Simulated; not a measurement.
# Gd4Se4, r2SCAN: a self-consistent calculation at fixed positions

Program: an electronic-structure code (development build), plane waves with its own PAW datasets. The cell is strained, with displaced atoms. It was generated, and needn't be a real material.

## Input

Lengths are in Å, energies in eV and positions fractional. Keys for the starting density, mixing and convergence are left out.

```yaml
crystal:
  lattice:
    - [-2.828273, 2.861589, 5.765638]
    - [2.837481, -2.948475, 5.813685]
    - [2.821125, 2.89328, -0.01942]
  atoms:
    - { symbol: Gd, position: [0.009911, 0.006015, 0.967676] }
    - { symbol: Gd, position: [0.992365, 0.505975, 0.542169] }
    - { symbol: Gd, position: [0.533683, 0.96828, 0.424401] }
    - { symbol: Gd, position: [0.501548, 0.481647, 0.967833] }
    - { symbol: Se, position: [0.26335, 0.251101, 0.028318] }
    - { symbol: Se, position: [0.241191, 0.717202, 0.444841] }
    - { symbol: Se, position: [0.756905, 0.237, 0.500549] }
    - { symbol: Se, position: [0.742159, 0.762976, 0.938468] }
kpoints:
  mp_grid: { grid: [3, 3, 5], shift: [0.5, 0.0, 0.5] }
magnetization:
  spin_polarized: false
scf:
  occupations: { method: gaussian, width: 0.1177 }
  lower_state_search: standard
hamiltonian:
  pseudopotentials: { kind: paw }
  xc: r2scan
basis:
  ecutwfc: 500
```

## Result

- Free energy: -59282.2870 eV per cell, -7410.2859 eV per atom (its zero depends on the PAW datasets)
- Energy extrapolated to zero smearing: -59282.2679 eV per cell
- Valence electrons: 136
- k-points at the start of the run: 23
- Spin: not polarised

Electrons near each atom are the smooth valence density's integral over a sphere (radii in Å: Gd 1.40, Se 1.40). The spheres may overlap, only waves up to 11 Å⁻¹ are summed, and the values aren't ionic charges.

| Atom | Electrons |
|---|---|
| Gd 1 | 15.92 |
| Gd 2 | 16.02 |
| Gd 3 | 16.05 |
| Gd 4 | 15.98 |
| Se 5 | 15.29 |
| Se 6 | 15.31 |
| Se 7 | 15.33 |
| Se 8 | 15.45 |

Long-wave Fourier components of the smooth valence density, as its integral over the cell times exp(-iG·r), in electrons:

| h k l | d, Å | Re | Im |
|---|---|---|---|
| 0 1 0 | 6.680 | -0.93 | 0.99 |
| 1 0 0 | 6.608 | -0.21 | 3.27 |
| 1 1 0 | 5.789 | -0.61 | 6.15 |
| 1 -1 0 | 4.056 | 1.14 | 6.40 |
| 0 0 1 | 4.040 | 0.96 | 0.95 |
| 1 2 0 | 3.501 | -3.82 | -7.98 |
| 0 1 -1 | 3.497 | 4.63 | 3.08 |
| 1 0 1 | 3.470 | -13.5 | 3.39 |
| 2 1 0 | 3.470 | 5.73 | -5.97 |
| 1 0 -1 | 3.424 | 5.75 | -12.8 |
| 0 1 1 | 3.417 | 2.03 | -11.2 |
| 0 2 0 | 3.340 | -0.78 | 0.83 |
| 1 1 -1 | 3.327 | -2.04 | -2.54 |
| 2 0 0 | 3.304 | -1.69 | -4.73 |

This state isn't known to be the ground state.
